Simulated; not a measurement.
# V2Ni2Si2, r2SCANh: a self-consistent calculation at fixed positions

Program: an electronic-structure code (development build), plane waves with its own PAW datasets. The cell is a known structure type with other elements put in, at an estimated volume. It was generated, and needn't be a real material.

## Input

Lengths are in Å, energies in eV and positions fractional. Keys for the starting density, mixing and convergence are left out.

```yaml
crystal:
  lattice:
    - [3.47567442, 0.0, 0.0]
    - [0.0, 3.47567442, 0.0]
    - [0.0, 0.0, 6.78391365]
  atoms:
    - { symbol: V, position: [0.0, 0.0, 0.0], spin: 2.0 }
    - { symbol: V, position: [0.5, 0.5, 0.0], spin: -2.0 }
    - { symbol: Ni, position: [0.5, 0.0, 0.64], spin: 2.0 }
    - { symbol: Ni, position: [0.0, 0.5, 0.36], spin: -2.0 }
    - { symbol: Si, position: [0.5, 0.0, 0.255] }
    - { symbol: Si, position: [0.0, 0.5, 0.745] }
kpoints:
  mp_grid: { grid: [5, 5, 3], shift: [0, 0, 0] }
magnetization:
  spin_polarized: true
scf:
  occupations: { method: fermi_dirac }
hamiltonian:
  pseudopotentials: { kind: paw }
  xc: r2scanh
basis:
  ecutwfc: 500
```

## Result

- Free energy: -18798.9621 eV per cell, -3133.1603 eV per atom (its zero depends on the PAW datasets)
- Energy extrapolated to zero smearing: -18798.9378 eV per cell
- Valence electrons: 70
- k-points at the start of the run: 18
- Spin: collinear
- Total spin moment of the cell: about 0.0 μB

Electrons near each atom are the smooth valence density's integral over a sphere (radii in Å: V 1.40, Ni 1.38, Si 1.40). The spheres may overlap, only waves up to 11 Å⁻¹ are summed, and the values aren't ionic charges. The spin moments are the program's own, from other spheres that don't overlap.

| Atom | Electrons | Spin moment, μB |
|---|---|---|
| V 1 | 12.75 | 1.40 |
| V 2 | 12.75 | -1.40 |
| Ni 3 | 17.52 | 0.00 |
| Ni 4 | 17.52 | 0.00 |
| Si 5 | 3.73 | 0.00 |
| Si 6 | 3.73 | 0.00 |

Long-wave Fourier components of the smooth valence density, as its integral over the cell times exp(-iG·r), in electrons:

| h k l | d, Å | Re | Im |
|---|---|---|---|
| 0 0 1 | 6.784 | 1.77 | 0.00 |
| 0 0 2 | 3.392 | 9.91 | 0.00 |
| 0 1 1 | 3.093 | 0.00 | 19.1 |
| 0 1 -1 | 3.093 | 0.00 | -19.1 |
| 1 0 1 | 3.093 | 0.00 | -19.1 |
| 1 0 -1 | 3.093 | 0.00 | 19.1 |
| 1 1 0 | 2.458 | -11.2 | 0.00 |
| 1 -1 0 | 2.458 | -11.2 | 0.00 |
| 0 1 2 | 2.428 | 0.00 | -23.8 |
| 0 1 -2 | 2.428 | 0.00 | 23.8 |
| 1 0 2 | 2.428 | 0.00 | 23.8 |
| 1 0 -2 | 2.428 | 0.00 | -23.8 |
| 1 1 1 | 2.311 | 28.1 | 0.00 |
| 1 1 -1 | 2.311 | 28.1 | 0.00 |

This state isn't known to be the ground state.
